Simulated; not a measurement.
# Yb4Sn2S10, PBE: a self-consistent calculation at fixed positions

Program: an electronic-structure code (development build), plane waves with its own PAW datasets. The cell is a known structure type with other elements put in, then strained and with its atoms displaced. It was generated, and needn't be a real material.

## Input

Lengths are in Å, energies in eV and positions fractional. Keys for the starting density, mixing and convergence are left out.

```yaml
crystal:
  lattice:
    - [7.760187, -0.050341, 0.013135]
    - [-0.073363, 11.340798, 0.199346]
    - [0.006477, 0.067458, 3.747983]
  atoms:
    - { symbol: Yb, position: [0.46869, 0.170064, 0.507311] }
    - { symbol: Yb, position: [0.531665, 0.827519, 0.492985] }
    - { symbol: Yb, position: [0.971471, 0.330866, 0.505549] }
    - { symbol: Yb, position: [0.034908, 0.678311, 0.499016] }
    - { symbol: Sn, position: [0.9982, 0.000166, 0.997281] }
    - { symbol: Sn, position: [0.497003, 0.504558, 0.991813] }
    - { symbol: S, position: [0.827853, 0.091144, 0.507999] }
    - { symbol: S, position: [0.17165, 0.905796, 0.496448] }
    - { symbol: S, position: [0.331574, 0.403371, 0.503345] }
    - { symbol: S, position: [0.672665, 0.594935, 0.491738] }
    - { symbol: S, position: [0.170277, 0.192877, 0.006838] }
    - { symbol: S, position: [0.821048, 0.802328, 0.990053] }
    - { symbol: S, position: [0.673872, 0.305177, 0.993245] }
    - { symbol: S, position: [0.32351, 0.694334, 0.989415] }
    - { symbol: S, position: [0.499228, 0.997314, 0.985165] }
    - { symbol: S, position: [0.99679, 0.503723, 0.999655] }
kpoints:
  mp_grid: { grid: [3, 2, 5], shift: [0.5, 0.5, 0.5] }
magnetization:
  spin_polarized: false
scf:
  occupations: { method: fermi_dirac }
  lower_state_search: "off"
hamiltonian:
  pseudopotentials: { kind: paw }
  xc: pbe
basis:
  ecutwfc: 420
```

## Result

- Free energy: -76267.7504 eV per cell, -4766.7344 eV per atom (its zero depends on the PAW datasets)
- Energy extrapolated to zero smearing: -76267.3218 eV per cell
- Valence electrons: 184
- k-points at the start of the run: 15
- Spin: not polarised

Electrons near each atom are the smooth valence density's integral over a sphere (radii in Å: Yb 1.40, Sn 1.40, S 1.32). The spheres may overlap, only waves up to 11 Å⁻¹ are summed, and the values aren't ionic charges.

| Atom | Electrons |
|---|---|
| Yb 1 | 21.97 |
| Yb 2 | 21.98 |
| Yb 3 | 21.96 |
| Yb 4 | 21.98 |
| Sn 5 | 12.29 |
| Sn 6 | 12.28 |
| S 7 | 5.35 |
| S 8 | 5.36 |
| S 9 | 5.35 |
| S 10 | 5.36 |
| S 11 | 5.34 |
| S 12 | 5.33 |
| S 13 | 5.31 |
| S 14 | 5.36 |
| S 15 | 5.37 |
| S 16 | 5.35 |

Long-wave Fourier components of the smooth valence density, as its integral over the cell times exp(-iG·r), in electrons:

| h k l | d, Å | Re | Im |
|---|---|---|---|
| 0 1 0 | 11.335 | 0.71 | 1.47 |
| 1 0 0 | 7.760 | -0.07 | -0.66 |
| 1 -1 0 | 6.442 | -14.6 | 0.34 |
| 1 1 0 | 6.364 | -14.6 | 0.24 |
| 0 2 0 | 5.667 | -22.0 | 0.17 |
| 1 -2 0 | 4.605 | 7.94 | -0.98 |
| 1 2 0 | 4.548 | -9.58 | 2.32 |
| 2 0 0 | 3.880 | 78.8 | -0.93 |
| 0 3 0 | 3.778 | 0.18 | -3.03 |
| 0 0 1 | 3.746 | -47.1 | 2.03 |
| 2 -1 0 | 3.686 | -20.2 | -0.06 |
| 2 1 0 | 3.656 | 20.9 | -0.14 |
| 0 1 1 | 3.595 | 1.34 | -0.41 |
| 0 1 -1 | 3.520 | -2.47 | -0.07 |

This state isn't known to be the ground state.
